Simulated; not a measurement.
# Eu2O6Co2, r2SCAN: a self-consistent calculation at fixed positions

Program: an electronic-structure code (development build), plane waves with its own PAW datasets. The cell is a crystal's, with a point defect. It was generated, and needn't be a real material.

## Input

Lengths are in Å, energies in eV and positions fractional. Keys for the starting density, mixing and convergence are left out.

```yaml
crystal:
  lattice:
    - [7.616921, -0.004033, -0.105953]
    - [-0.002016, 3.844019, -0.02054]
    - [-0.052976, -0.02054, 3.776974]
  atoms:
    - { symbol: Eu, position: [0.00134, 0.004869, 0.991197] }
    - { symbol: Eu, position: [0.499949, 0.003672, 0.008457] }
    - { symbol: O, position: [0.251987, 0.514173, 0.506278] }
    - { symbol: Co, position: [0.749075, 0.492259, 0.486624] }
    - { symbol: O, position: [0.254772, 0.502622, 0.002446] }
    - { symbol: O, position: [0.749559, 0.501007, 0.00745] }
    - { symbol: Co, position: [0.002156, 0.502414, 0.483222] }
    - { symbol: O, position: [0.499643, 0.495016, 0.499527] }
    - { symbol: O, position: [0.253481, 0.002673, 0.480881] }
    - { symbol: O, position: [0.744837, 0.012018, 0.503795] }
kpoints:
  mp_grid: { grid: [3, 5, 5], shift: [0.0, 0.5, 0.5] }
magnetization:
  spin_polarized: false
scf:
  occupations: { method: gaussian, width: 0.1031 }
  lower_state_search: standard
hamiltonian:
  pseudopotentials: { kind: paw }
  xc: r2scan
basis:
  ecutwfc: 500
```

## Result

- Free energy: -31214.1164 eV per cell, -3121.4116 eV per atom (its zero depends on the PAW datasets)
- Energy extrapolated to zero smearing: -31214.0807 eV per cell
- Valence electrons: 104
- k-points at the start of the run: 38
- Spin: not polarised

Electrons near each atom are the smooth valence density's integral over a sphere (radii in Å: Eu 1.40, O 0.95, Co 1.39). The spheres may overlap, only waves up to 11 Å⁻¹ are summed, and the values aren't ionic charges.

| Atom | Electrons |
|---|---|
| Eu 1 | 14.78 |
| Eu 2 | 14.47 |
| O 3 | 5.40 |
| Co 4 | 18.32 |
| O 5 | 5.48 |
| O 6 | 5.73 |
| Co 7 | 17.45 |
| O 8 | 5.59 |
| O 9 | 5.48 |
| O 10 | 5.72 |

Long-wave Fourier components of the smooth valence density, as the integral over the cell of the density times exp(-iG·r), in electrons:

| h k l | d, Å | Re | Im |
|---|---|---|---|
| 1 0 0 | 7.615 | 9.71 | 9.99 |
| 0 1 0 | 3.844 | -14.7 | -1.17 |
| 2 0 0 | 3.807 | 3.34 | -0.34 |
| 0 0 1 | 3.776 | -14.6 | -3.21 |
| 1 -1 0 | 3.433 | -9.96 | -8.94 |
| 1 1 0 | 3.430 | -7.18 | -8.37 |
| 1 0 -1 | 3.421 | -9.03 | -8.40 |
| 1 0 1 | 3.346 | -7.48 | -8.77 |
| 2 0 -1 | 2.719 | 16.9 | 0.22 |
| 0 1 -1 | 2.708 | 32.5 | -1.78 |
| 2 -1 0 | 2.707 | 16.8 | -0.30 |
| 2 1 0 | 2.703 | 16.7 | -0.07 |
| 0 1 1 | 2.679 | 32.1 | 2.17 |
| 2 0 1 | 2.644 | 16.3 | 0.66 |

This state isn't known to be the ground state. Spin polarisation was switched off, and a magnetic state may lie much lower.
